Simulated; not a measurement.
# O4Pd2, LDA with spin-orbit coupling: a self-consistent calculation at fixed positions

Program: an electronic-structure code (development build), plane waves with its own PAW datasets. The cell is a known structure type with other elements put in, then strained and with its atoms displaced. It was generated, and needn't be a real material.

## Input

Lengths are in Å, energies in eV and positions fractional. Keys for the starting density, mixing and convergence are left out.

```yaml
crystal:
  lattice:
    - [4.637425, -0.025743, 0.017705]
    - [-0.025743, 4.628808, -0.003611]
    - [0.012187, -0.002486, 3.151104]
  atoms:
    - { symbol: O, position: [0.281494, 0.272903, 0.994033] }
    - { symbol: O, position: [0.192977, 0.855888, 0.543427] }
    - { symbol: O, position: [0.690517, 0.686228, 0.011926] }
    - { symbol: O, position: [0.814438, 0.164456, 0.568415] }
    - { symbol: Pd, position: [0.034963, 0.02981, 0.927076], spin: 1, spin_axis: [0.00387, -0.00079, 0.99999] }
    - { symbol: Pd, position: [0.533863, 0.47549, 0.408123], spin: 1, spin_axis: [0.00387, -0.00079, 0.99999] }
kpoints:
  mp_grid: { grid: [4, 4, 6], shift: [0.0, 0.5, 0.0] }
magnetization:
  noncollinear: true
  spin_orbit: true
scf:
  occupations: { method: fermi_dirac }
hamiltonian:
  pseudopotentials: { kind: paw_fr }
  xc: lda
basis:
  ecutwfc: 420
```

## Result

- Free energy: -15899.9899 eV per cell, -2649.9983 eV per atom (its zero depends on the PAW datasets)
- Energy extrapolated to zero smearing: -15899.8972 eV per cell
- Valence electrons: 60
- k-points at the start of the run: 96
- Spin: spinor wavefunctions, with every site's spin moment under 0.01 μB

Electrons near each atom are the smooth valence density's integral over a sphere (radii in Å: O 0.95, Pd 1.40). The spheres may overlap, only waves up to 11 Å⁻¹ are summed, and the values aren't ionic charges.

| Atom | Electrons |
|---|---|
| O 1 | 5.91 |
| O 2 | 5.83 |
| O 3 | 5.64 |
| O 4 | 5.83 |
| Pd 5 | 19.88 |
| Pd 6 | 17.83 |

Long-wave Fourier components of the smooth valence density, as the integral over the cell of the density times exp(-iG·r), in electrons:

| h k l | d, Å | Re | Im |
|---|---|---|---|
| 1 0 0 | 4.637 | 0.83 | -0.42 |
| 0 1 0 | 4.629 | 2.96 | -5.61 |
| 1 -1 0 | 3.294 | 27.5 | -5.34 |
| 1 1 0 | 3.258 | 24.4 | -7.91 |
| 0 0 1 | 3.151 | 1.10 | 1.66 |
| 1 0 1 | 2.616 | 14.3 | 7.13 |
| 0 1 -1 | 2.607 | 9.98 | -12.0 |
| 0 1 1 | 2.603 | 11.9 | 10.8 |
| 1 0 -1 | 2.597 | 9.99 | -14.5 |
| 2 0 0 | 2.319 | 5.28 | -8.31 |
| 0 2 0 | 2.314 | 8.50 | -1.75 |
| 1 -1 1 | 2.284 | 9.48 | 0.24 |
| 1 1 1 | 2.270 | -11.1 | -2.14 |
| 1 -1 -1 | 2.270 | 13.4 | 4.57 |

This state isn't known to be the ground state.
